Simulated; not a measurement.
# ScHg, a composed functional: a self-consistent calculation at fixed positions

Program: an electronic-structure code (development build), plane waves with its own PAW datasets. The cell is a known structure type with other elements put in, then strained and with its atoms displaced. It was generated, and needn't be a real material.

## Input

Lengths are in Å, energies in eV and positions fractional. Keys for the starting density, mixing and convergence are left out.

```yaml
crystal:
  lattice:
    - [3.521957, -0.018527, -0.043111]
    - [-0.018527, 3.494628, 0.01801]
    - [-0.043111, 0.01801, 3.637271]
  atoms:
    - { symbol: Sc, position: [0.517982, 0.457909, 0.494158] }
    - { symbol: Hg, position: [0.961677, 0.024966, 0.017399] }
kpoints:
  mp_grid: { grid: [5, 5, 5], shift: [0.5, 0.5, 0.5] }
magnetization:
  spin_polarized: false
scf:
  occupations: { method: fermi_dirac }
  lower_state_search: "off"
hamiltonian:
  pseudopotentials: { kind: paw }
  xc: { exchange: { rpbe: 0.24, rpw86: 0.76 }, correlation: lda }
basis:
  ecutwfc: 420
```

## Result

- Free energy: -16147.7768 eV per cell, -8073.8884 eV per atom (its zero depends on the PAW datasets)
- Energy extrapolated to zero smearing: -16147.7418 eV per cell
- Valence electrons: 31
- k-points at the start of the run: 63
- Spin: not polarised

Electrons near each atom are the smooth valence density's integral over a sphere (radii in Å: Sc 1.40, Hg 1.40). The spheres may overlap, only waves up to 11 Å⁻¹ are summed, and the values aren't ionic charges.

| Atom | Electrons |
|---|---|
| Sc 1 | 9.49 |
| Hg 2 | 18.76 |

Long-wave Fourier components of the smooth valence density, as its integral over the cell times exp(-iG·r), in electrons:

| h k l | d, Å | Re | Im |
|---|---|---|---|
| 0 0 1 | 3.636 | 7.01 | -1.85 |
| 1 0 0 | 3.521 | 6.62 | 4.20 |
| 0 1 0 | 3.494 | 7.04 | -4.08 |
| 1 0 -1 | 2.560 | 15.5 | 2.86 |
| 0 1 1 | 2.532 | 15.4 | -1.18 |
| 0 1 -1 | 2.507 | 15.7 | 0.71 |
| 1 0 1 | 2.500 | 15.7 | 0.96 |
| 1 -1 0 | 2.493 | 14.5 | 2.08 |
| 1 1 0 | 2.467 | 15.5 | 1.66 |
| 1 -1 -1 | 2.080 | 3.09 | 5.73 |
| 1 1 -1 | 2.051 | 3.55 | 1.04 |
| 1 -1 1 | 2.034 | 3.52 | 3.66 |
| 1 1 1 | 2.033 | 3.68 | -1.00 |
| 0 0 2 | 1.818 | 9.92 | -1.16 |

This state isn't known to be the ground state.
